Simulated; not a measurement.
# Pb4Cr2O10, r2SCAN: a self-consistent calculation at fixed positions

Program: an electronic-structure code (development build), plane waves with its own PAW datasets. The cell is strained, with displaced atoms. It was generated, and needn't be a real material.

## Input

Lengths are in Å, energies in eV and positions fractional. Keys for the starting density, mixing and convergence are left out.

```yaml
crystal:
  lattice:
    - [0.007194, 5.762502, -0.010684]
    - [7.011512, -2.872382, -0.052195]
    - [3.09839, 0.016007, -6.534475]
  atoms:
    - { symbol: Pb, position: [0.022339, 0.04087, 0.720541] }
    - { symbol: Pb, position: [0.969705, 0.958392, 0.268647] }
    - { symbol: Pb, position: [0.356085, 0.705939, 0.116328] }
    - { symbol: Pb, position: [0.647399, 0.285528, 0.891362] }
    - { symbol: Cr, position: [0.338836, 0.665078, 0.65879] }
    - { symbol: Cr, position: [0.667839, 0.331808, 0.354213] }
    - { symbol: O, position: [0.407376, 0.818985, 0.410542] }
    - { symbol: O, position: [0.59105, 0.17923, 0.590677] }
    - { symbol: O, position: [0.190247, 0.410061, 0.712405] }
    - { symbol: O, position: [0.806308, 0.594409, 0.291696] }
    - { symbol: O, position: [0.583319, 0.702066, 0.775586] }
    - { symbol: O, position: [0.881885, 0.298127, 0.224135] }
    - { symbol: O, position: [0.415076, 0.298105, 0.226005] }
    - { symbol: O, position: [0.126481, 0.709582, 0.769355] }
    - { symbol: O, position: [0.24872, 0.994661, 0.99682] }
    - { symbol: O, position: [0.742684, 0.003791, 0.998294] }
kpoints:
  mp_grid: { grid: [4, 3, 3], shift: [0.5, 0.0, 0.0] }
magnetization:
  spin_polarized: false
scf:
  occupations: { method: fermi_dirac }
  lower_state_search: "off"
hamiltonian:
  pseudopotentials: { kind: paw }
  xc: r2scan
basis:
  ecutwfc: 500
```

## Result

- Free energy: -60134.7239 eV per cell, -3758.4202 eV per atom (its zero depends on the PAW datasets)
- Energy extrapolated to zero smearing: -60134.7239 eV per cell
- Valence electrons: 144
- k-points at the start of the run: 18
- Spin: not polarised

Electrons near each atom are the smooth valence density's integral over a sphere (radii in Å: Pb 1.40, Cr 1.40, O 0.95). The spheres may overlap, only waves up to 11 Å⁻¹ are summed, and the values aren't ionic charges.

| Atom | Electrons |
|---|---|
| Pb 1 | 11.78 |
| Pb 2 | 11.80 |
| Pb 3 | 11.80 |
| Pb 4 | 11.83 |
| Cr 5 | 16.76 |
| Cr 6 | 16.48 |
| O 7 | 5.71 |
| O 8 | 5.79 |
| O 9 | 5.69 |
| O 10 | 5.66 |
| O 11 | 5.71 |
| O 12 | 5.64 |
| O 13 | 5.62 |
| O 14 | 5.67 |
| O 15 | 5.64 |
| O 16 | 5.66 |

Long-wave Fourier components of the smooth valence density, as its integral over the cell times exp(-iG·r), in electrons:

| h k l | d, Å | Re | Im |
|---|---|---|---|
| 0 0 1 | 6.509 | 2.55 | 0.26 |
| 0 1 0 | 6.314 | 4.67 | 0.09 |
| 0 1 1 | 6.033 | 1.02 | 0.50 |
| 1 0 0 | 5.244 | -10.9 | 0.64 |
| 1 -1 0 | 5.241 | -12.2 | 1.45 |
| 1 0 1 | 4.510 | 17.3 | -0.72 |
| 1 -1 -1 | 4.490 | 16.5 | 1.10 |
| 0 1 -1 | 3.782 | 15.1 | -0.04 |
| 1 -1 1 | 3.768 | -14.8 | 0.17 |
| 1 0 -1 | 3.759 | -15.6 | 0.06 |
| 0 1 2 | 3.602 | 27.0 | -2.74 |
| 1 1 1 | 3.579 | -7.62 | 1.07 |
| 1 -2 -1 | 3.567 | -11.8 | -0.68 |
| 0 2 1 | 3.502 | 26.9 | -0.10 |

This state isn't known to be the ground state.
